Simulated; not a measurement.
# Tl4Se8Al4, r2SCAN: a self-consistent calculation at fixed positions

Program: an electronic-structure code (development build), plane waves with its own PAW datasets. The cell is a slab in vacuum. It was generated, and needn't be a real material.

## Input

Lengths are in Å, energies in eV and positions fractional. Keys for the starting density, mixing and convergence are left out.

```yaml
crystal:
  lattice:
    - [6.810925, 0.0, 0.0]
    - [-3.494217, 5.785606, 0.0]
    - [0.0, 0.0, 26.73387987]
  atoms:
    - { symbol: Tl, position: [0.996008, 0.556646, 0.43023602] }
    - { symbol: Tl, position: [0.979261, 0.014449, 0.65248203] }
    - { symbol: Tl, position: [0.991359, 0.075644, 0.43152542] }
    - { symbol: Tl, position: [0.00514, 0.546586, 0.64944534] }
    - { symbol: Se, position: [0.806506, 0.749728, 0.31794861] }
    - { symbol: Se, position: [0.820708, 0.24341, 0.53926811] }
    - { symbol: Se, position: [0.476514, 0.565173, 0.46610097] }
    - { symbol: Se, position: [0.455155, 0.03936, 0.68205139] }
    - { symbol: Se, position: [0.143086, 0.393612, 0.33240893] }
    - { symbol: Se, position: [0.203537, 0.947094, 0.54169728] }
    - { symbol: Se, position: [0.489839, 0.056301, 0.38372969] }
    - { symbol: Se, position: [0.489911, 0.601961, 0.59525635] }
    - { symbol: Al, position: [0.549383, 0.847827, 0.3225919] }
    - { symbol: Al, position: [0.472857, 0.296476, 0.54351893] }
    - { symbol: Al, position: [0.505805, 0.339691, 0.32420746] }
    - { symbol: Al, position: [0.484492, 0.816457, 0.53793122] }
kpoints:
  mp_grid: { grid: [3, 3, 1], shift: [0.5, 0.5, 0.0] }
magnetization:
  spin_polarized: false
scf:
  occupations: { method: cold, width: 0.0145 }
  lower_state_search: "off"
hamiltonian:
  pseudopotentials: { kind: paw }
  xc: r2scan
efield:
  axis: 3
  dipole_correction: true
basis:
  ecutwfc: 500
```

## Result

- Free energy: -91826.7045 eV per cell, -5739.1690 eV per atom (its zero depends on the PAW datasets)
- Energy extrapolated to zero smearing: -91826.7040 eV per cell
- Valence electrons: 192
- k-points at the start of the run: 5
- Spin: not polarised

Electrons near each atom are the smooth valence density's integral over a sphere (radii in Å: Tl 1.40, Se 1.40, Al 1.40). The spheres may overlap, only waves up to 11 Å⁻¹ are summed, and the values aren't ionic charges.

| Atom | Electrons |
|---|---|
| Tl 1 | 11.15 |
| Tl 2 | 11.11 |
| Tl 3 | 11.16 |
| Tl 4 | 11.12 |
| Se 5 | 15.15 |
| Se 6 | 14.99 |
| Se 7 | 14.99 |
| Se 8 | 14.74 |
| Se 9 | 14.89 |
| Se 10 | 15.24 |
| Se 11 | 15.07 |
| Se 12 | 15.25 |
| Al 13 | 2.11 |
| Al 14 | 2.27 |
| Al 15 | 1.81 |
| Al 16 | 2.30 |

Long-wave Fourier components of the smooth valence density, as its integral over the cell times exp(-iG·r), in electrons:

| h k l | d, Å | Re | Im |
|---|---|---|---|
| 0 0 1 | 26.734 | -139 | -4.47 |
| 0 0 2 | 13.367 | 30.1 | 2.73 |
| 0 0 3 | 8.911 | 40.0 | 2.94 |
| 0 0 4 | 6.684 | -31.3 | -5.48 |
| 1 -1 0 | 5.909 | -2.60 | 6.72 |
| 1 0 0 | 5.830 | 2.88 | -4.56 |
| 0 1 0 | 5.786 | 5.69 | 2.40 |
| 1 -1 1 | 5.770 | 12.1 | -20.9 |
| 1 -1 -1 | 5.770 | -8.40 | 7.79 |
| 1 0 1 | 5.696 | 5.11 | -3.09 |
| 1 0 -1 | 5.696 | -6.98 | 12.4 |
| 0 1 1 | 5.655 | 0.49 | 14.5 |
| 0 1 -1 | 5.655 | -3.14 | -14.0 |
| 1 -1 2 | 5.404 | -7.95 | 12.0 |

This state isn't known to be the ground state.
